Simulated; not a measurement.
# KZn7Se8, r2SCAN: a self-consistent calculation at fixed positions

Program: an electronic-structure code (development build), plane waves with its own PAW datasets. The cell is a crystal's, with a point defect. It was generated, and needn't be a real material.

## Input

Lengths are in Å, energies in eV and positions fractional. Keys for the starting density, mixing and convergence are left out.

```yaml
crystal:
  lattice:
    - [0.0, 5.61439525, 5.61439525]
    - [5.61439525, 0.0, 5.61439525]
    - [5.61439525, 5.61439525, 0.0]
  atoms:
    - { symbol: K, position: [0.0, 0.0, 0.0] }
    - { symbol: Zn, position: [0.0, 0.0, 0.5] }
    - { symbol: Zn, position: [0.0, 0.5, 0.0] }
    - { symbol: Zn, position: [0.0, 0.5, 0.5] }
    - { symbol: Zn, position: [0.5, 0.0, 0.0] }
    - { symbol: Zn, position: [0.5, 0.0, 0.5] }
    - { symbol: Zn, position: [0.5, 0.5, 0.0] }
    - { symbol: Zn, position: [0.5, 0.5, 0.5] }
    - { symbol: Se, position: [0.125, 0.125, 0.125], spin: 0.25 }
    - { symbol: Se, position: [0.125, 0.125, 0.625], spin: 0.25 }
    - { symbol: Se, position: [0.125, 0.625, 0.125], spin: 0.25 }
    - { symbol: Se, position: [0.125, 0.625, 0.625] }
    - { symbol: Se, position: [0.625, 0.125, 0.125], spin: 0.25 }
    - { symbol: Se, position: [0.625, 0.125, 0.625] }
    - { symbol: Se, position: [0.625, 0.625, 0.125] }
    - { symbol: Se, position: [0.625, 0.625, 0.625] }
kpoints:
  mp_grid: { grid: [3, 3, 3], shift: [0.0, 0.0, 0.0] }
magnetization:
  spin_polarized: true
scf:
  occupations: { method: fermi_dirac, width: 0.0184 }
hamiltonian:
  pseudopotentials: { kind: paw }
  xc: r2scan
basis:
  ecutwfc: 500
```

## Result

- Free energy: -68655.2851 eV per cell, -4290.9553 eV per atom (its zero depends on the PAW datasets)
- Energy extrapolated to zero smearing: -68655.2776 eV per cell
- Valence electrons: 221
- k-points at the start of the run: 4
- Spin: collinear

Electrons near each atom are the smooth valence density's integral over a sphere (radii in Å: K 1.40, Zn 1.40, Se 1.40). The spheres may overlap, only waves up to 11 Å⁻¹ are summed, and the values aren't ionic charges. The spin moments are the program's own, from other spheres that don't overlap.

| Atom | Electrons | Spin moment, μB |
|---|---|---|
| K 1 | 8.50 | 0.07 |
| Zn 2 | 11.34 | 0.01 |
| Zn 3 | 11.34 | 0.01 |
| Zn 4 | 11.34 | 0.01 |
| Zn 5 | 11.34 | 0.01 |
| Zn 6 | 11.34 | 0.01 |
| Zn 7 | 11.34 | 0.01 |
| Zn 8 | 11.34 | 0.00 |
| Se 9 | 15.22 | 0.13 |
| Se 10 | 15.22 | 0.13 |
| Se 11 | 15.22 | 0.13 |
| Se 12 | 15.21 | 0.01 |
| Se 13 | 15.22 | 0.13 |
| Se 14 | 15.21 | 0.01 |
| Se 15 | 15.21 | 0.01 |
| Se 16 | 15.21 | 0.01 |

Long-wave Fourier components of the smooth valence density, as its integral over the cell times exp(-iG·r), in electrons:

| h k l | d, Å | Re | Im |
|---|---|---|---|
| 0 0 1 | 6.483 | -3.15 | -0.08 |
| 0 1 0 | 6.483 | -3.15 | -0.08 |
| 1 0 0 | 6.483 | -3.15 | -0.08 |
| 1 1 1 | 6.483 | -3.15 | 0.08 |
| 0 1 1 | 5.614 | -3.26 | 0.00 |
| 1 0 1 | 5.614 | -3.26 | 0.00 |
| 1 1 0 | 5.614 | -3.26 | 0.00 |
| 0 1 -1 | 3.970 | -3.22 | 0.00 |
| 1 0 -1 | 3.970 | -3.22 | 0.00 |
| 1 1 2 | 3.970 | -3.22 | 0.00 |
| 1 2 1 | 3.970 | -3.22 | 0.00 |
| 1 -1 0 | 3.970 | -3.22 | 0.00 |
| 2 1 1 | 3.970 | -3.22 | 0.00 |
| 1 1 -1 | 3.386 | -3.33 | -0.01 |

This state isn't known to be the ground state.
